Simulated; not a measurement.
# Ge4Fe4O2, r2SCAN +U: a self-consistent calculation at fixed positions

Program: an electronic-structure code (development build), plane waves with its own PAW datasets. The cell is a known structure type with other elements put in, at an estimated volume. It was generated, and needn't be a real material.

## Input

Lengths are in Å, energies in eV and positions fractional. Keys for the starting density, mixing and convergence are left out.

```yaml
crystal:
  lattice:
    - [3.85712237, 3.85712237, 0.0]
    - [-3.85712237, 3.85712237, 0.0]
    - [1.92856118, 1.92856118, -4.71627652]
  atoms:
    - { symbol: Ge, position: [0.38734, 0.0, 0.22532] }
    - { symbol: Ge, position: [0.88734, 0.5, 0.22532] }
    - { symbol: Ge, position: [0.11266, 0.5, 0.77468] }
    - { symbol: Ge, position: [0.61266, 0.0, 0.77468] }
    - { symbol: Fe, position: [0.0, 0.75, 0.5], spin: 4.0 }
    - { symbol: Fe, position: [0.5, 0.25, 0.5], spin: 4.0 }
    - { symbol: Fe, position: [0.0, 0.25, 0.5], spin: 4.0 }
    - { symbol: Fe, position: [0.5, 0.75, 0.5], spin: 4.0 }
    - { symbol: O, position: [0.0, 0.0, 0.0] }
    - { symbol: O, position: [0.5, 0.5, 0.0] }
kpoints:
  mp_grid: { grid: [4, 4, 4], shift: [0.0, 0.0, 0.5] }
magnetization:
  spin_polarized: true
scf:
  occupations: { method: fermi_dirac }
hamiltonian:
  pseudopotentials: { kind: paw }
  xc: r2scan
  hubbard:
    projectors: all-electron-ortho-atomic
    sites: [{ species: Fe, l: d, u_eff: 4.48 }]
basis:
  ecutwfc: 500
```

## Result

- Free energy: -36270.5650 eV per cell, -3627.0565 eV per atom (its zero depends on the PAW datasets)
- Energy extrapolated to zero smearing: -36270.4950 eV per cell
- Valence electrons: 132
- k-points at the start of the run: 32 (the crystal's symmetry wasn't imposed)
- Spin: collinear
- Total spin moment of the cell: about 10.0 μB

Electrons near each atom are the smooth valence density's integral over a sphere (radii in Å: Ge 1.40, Fe 1.40, O 0.95). The spheres may overlap, only waves up to 11 Å⁻¹ are summed, and the values aren't ionic charges. The spin moments are the program's own, from other spheres that don't overlap.

| Atom | Electrons | Spin moment, μB |
|---|---|---|
| Ge 1 | 13.64 | -0.09 |
| Ge 2 | 13.64 | -0.09 |
| Ge 3 | 13.64 | -0.09 |
| Ge 4 | 13.64 | -0.09 |
| Fe 5 | 15.78 | 2.71 |
| Fe 6 | 15.78 | 2.71 |
| Fe 7 | 15.78 | 2.71 |
| Fe 8 | 15.78 | 2.71 |
| O 9 | 5.34 | -0.29 |
| O 10 | 5.34 | -0.29 |

Long-wave Fourier components of the smooth valence density, as its integral over the cell times exp(-iG·r), in electrons:

| h k l | d, Å | Re | Im |
|---|---|---|---|
| 0 0 1 | 4.716 | -36.9 | 0.00 |
| 1 1 0 | 3.570 | -22.2 | 0.00 |
| 1 -1 0 | 3.570 | -22.2 | 0.00 |
| 1 1 1 | 3.570 | -22.4 | 0.00 |
| 1 -1 1 | 3.570 | -22.2 | 0.00 |
| 0 2 0 | 2.727 | 1.97 | 0.00 |
| 2 0 1 | 2.727 | 1.96 | 0.00 |
| 1 1 -1 | 2.437 | 25.4 | 0.00 |
| 1 -1 -1 | 2.437 | 25.4 | 0.00 |
| 1 1 2 | 2.437 | 25.4 | 0.00 |
| 1 -1 2 | 2.437 | 25.4 | 0.00 |
| 2 0 0 | 2.361 | 51.4 | 0.00 |
| 0 2 1 | 2.361 | 51.3 | 0.00 |
| 0 2 -1 | 2.361 | 51.5 | 0.00 |

This state isn't known to be the ground state.
